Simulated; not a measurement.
# Rh2Au4S4, r2SCAN: a self-consistent calculation at fixed positions

Program: an electronic-structure code (development build), plane waves with its own PAW datasets. The cell is a known structure type with other elements put in, then strained and with its atoms displaced. It was generated, and needn't be a real material.

## Input

Lengths are in Å, energies in eV and positions fractional. Keys for the starting density, mixing and convergence are left out.

```yaml
crystal:
  lattice:
    - [0.031847, 6.118186, 0.163779]
    - [5.992892, 0.031847, 0.028627]
    - [2.983726, 2.911138, -5.944751]
  atoms:
    - { symbol: Rh, position: [0.381174, 0.610113, 0.748175] }
    - { symbol: Rh, position: [0.668005, 0.385208, 0.230577] }
    - { symbol: Au, position: [0.963985, 0.52055, 0.500986] }
    - { symbol: Au, position: [0.466255, 0.055275, 0.978216] }
    - { symbol: Au, position: [0.002138, 0.996321, 0.5145] }
    - { symbol: Au, position: [0.966425, 0.998267, 0.010938] }
    - { symbol: S, position: [0.1243, 0.397848, 0.256073] }
    - { symbol: S, position: [0.353181, 0.130627, 0.746343] }
    - { symbol: S, position: [0.845929, 0.613751, 0.753599] }
    - { symbol: S, position: [0.618141, 0.870497, 0.25316] }
kpoints:
  mp_grid: { grid: [3, 4, 3], shift: [0.5, 0.5, 0.0] }
magnetization:
  spin_polarized: false
scf:
  occupations: { method: fermi_dirac, width: 0.0386 }
  lower_state_search: "off"
hamiltonian:
  pseudopotentials: { kind: paw }
  xc: r2scan
basis:
  ecutwfc: 500
```

## Result

- Free energy: -69099.8000 eV per cell, -6909.9800 eV per atom (its zero depends on the PAW datasets)
- Energy extrapolated to zero smearing: -69099.7736 eV per cell
- Valence electrons: 134
- k-points at the start of the run: 18
- Spin: not polarised

Electrons near each atom are the smooth valence density's integral over a sphere (radii in Å: Rh 1.40, Au 1.40, S 1.32). The spheres may overlap, only waves up to 11 Å⁻¹ are summed, and the values aren't ionic charges.

| Atom | Electrons |
|---|---|
| Rh 1 | 15.63 |
| Rh 2 | 15.62 |
| Au 3 | 18.48 |
| Au 4 | 18.32 |
| Au 5 | 18.09 |
| Au 6 | 18.18 |
| S 7 | 5.66 |
| S 8 | 6.03 |
| S 9 | 5.97 |
| S 10 | 5.63 |

Long-wave Fourier components of the smooth valence density, as its integral over the cell times exp(-iG·r), in electrons:

| h k l | d, Å | Re | Im |
|---|---|---|---|
| 0 0 1 | 6.034 | 1.24 | 2.85 |
| 1 0 0 | 5.574 | 14.0 | 6.22 |
| 0 1 0 | 5.387 | 8.59 | -2.94 |
| 0 1 1 | 5.348 | 12.7 | -6.61 |
| 1 0 1 | 5.338 | -9.53 | -6.79 |
| 1 1 1 | 4.301 | -2.01 | 5.09 |
| 1 -1 0 | 4.257 | 2.44 | -10.3 |
| 1 1 0 | 3.578 | 10.4 | -0.71 |
| 1 -1 -1 | 3.530 | 10.3 | -5.21 |
| 1 0 -1 | 3.446 | -44.7 | 3.14 |
| 1 1 2 | 3.431 | -11.2 | -3.33 |
| 1 -1 1 | 3.429 | -8.79 | 3.12 |
| 0 1 -1 | 3.354 | 37.2 | -8.70 |
| 0 1 2 | 3.326 | 41.2 | -0.80 |

This state isn't known to be the ground state.
